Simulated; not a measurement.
# Gd2PtSi4Al6, a composed functional: a self-consistent calculation at fixed positions

Program: an electronic-structure code (development build), plane waves with its own PAW datasets. The cell is a crystal's, with a point defect. It was generated, and needn't be a real material.

## Input

Lengths are in Å, energies in eV and positions fractional. Keys for the starting density, mixing and convergence are left out.

```yaml
crystal:
  lattice:
    - [4.326086, 0.180063, 0.020006]
    - [-2.007104, 3.491424, -0.001562]
    - [-2.029278, 1.14363, 17.424263]
  atoms:
    - { symbol: Gd, position: [0.496672, 0.615685, 0.288168] }
    - { symbol: Gd, position: [0.521017, 0.396284, 0.704721] }
    - { symbol: Pt, position: [0.002961, 0.018834, 0.996587] }
    - { symbol: Si, position: [0.117693, 0.881155, 0.416985] }
    - { symbol: Si, position: [0.888211, 0.260204, 0.604963] }
    - { symbol: Si, position: [0.706437, 0.265167, 0.200354] }
    - { symbol: Al, position: [0.230499, 0.738414, 0.777317] }
    - { symbol: Al, position: [0.833403, 0.226279, 0.453349] }
    - { symbol: Al, position: [0.294539, 0.816849, 0.562437] }
    - { symbol: Al, position: [0.75884, 0.228031, 0.054571] }
    - { symbol: Al, position: [0.284876, 0.657455, 0.951692] }
    - { symbol: Si, position: [0.089664, 0.926179, 0.159458] }
    - { symbol: Al, position: [0.912062, 0.031865, 0.857442] }
kpoints:
  mp_grid: { grid: [5, 5, 1], shift: [0.0, 0.5, 0.0] }
magnetization:
  spin_polarized: false
scf:
  occupations: { method: fermi_dirac }
  lower_state_search: standard
hamiltonian:
  pseudopotentials: { kind: paw }
  xc: { exchange: r2scan, correlation: pbe }
basis:
  ecutwfc: 500
```

## Result

- Free energy: -37008.1791 eV per cell, -2846.7830 eV per atom (its zero depends on the PAW datasets)
- Energy extrapolated to zero smearing: -37008.0423 eV per cell
- Valence electrons: 88
- k-points at the start of the run: 13
- Spin: not polarised

Electrons near each atom are the smooth valence density's integral over a sphere (radii in Å: Gd 1.40, Pt 1.40, Si 1.40, Al 1.40). The spheres may overlap, only waves up to 11 Å⁻¹ are summed, and the values aren't ionic charges.

| Atom | Electrons |
|---|---|
| Gd 1 | 15.88 |
| Gd 2 | 16.02 |
| Pt 3 | 17.48 |
| Si 4 | 3.44 |
| Si 5 | 3.55 |
| Si 6 | 3.55 |
| Al 7 | 2.24 |
| Al 8 | 2.12 |
| Al 9 | 2.17 |
| Al 10 | 2.78 |
| Al 11 | 2.22 |
| Si 12 | 3.22 |
| Al 13 | 2.07 |

Long-wave Fourier components of the smooth valence density, as its integral over the cell times exp(-iG·r), in electrons:

| h k l | d, Å | Re | Im |
|---|---|---|---|
| 0 0 1 | 17.431 | 7.76 | -1.05 |
| 0 0 2 | 8.715 | -8.67 | -3.33 |
| 0 0 3 | 5.810 | 30.5 | 2.80 |
| 0 0 4 | 4.358 | 24.9 | 5.51 |
| 1 0 0 | 3.833 | -6.80 | 1.36 |
| 1 0 -1 | 3.794 | 18.2 | -0.71 |
| 1 0 1 | 3.695 | 17.3 | 0.15 |
| 1 0 -2 | 3.593 | 31.0 | -3.19 |
| 0 1 0 | 3.563 | -2.70 | -1.85 |
| 1 -1 -1 | 3.552 | -3.24 | 2.69 |
| 0 1 1 | 3.541 | 30.1 | -2.52 |
| 1 -1 0 | 3.531 | 24.6 | 0.34 |
| 0 0 5 | 3.486 | -4.73 | -1.23 |
| 0 1 -1 | 3.442 | 3.03 | 0.15 |

This state isn't known to be the ground state.
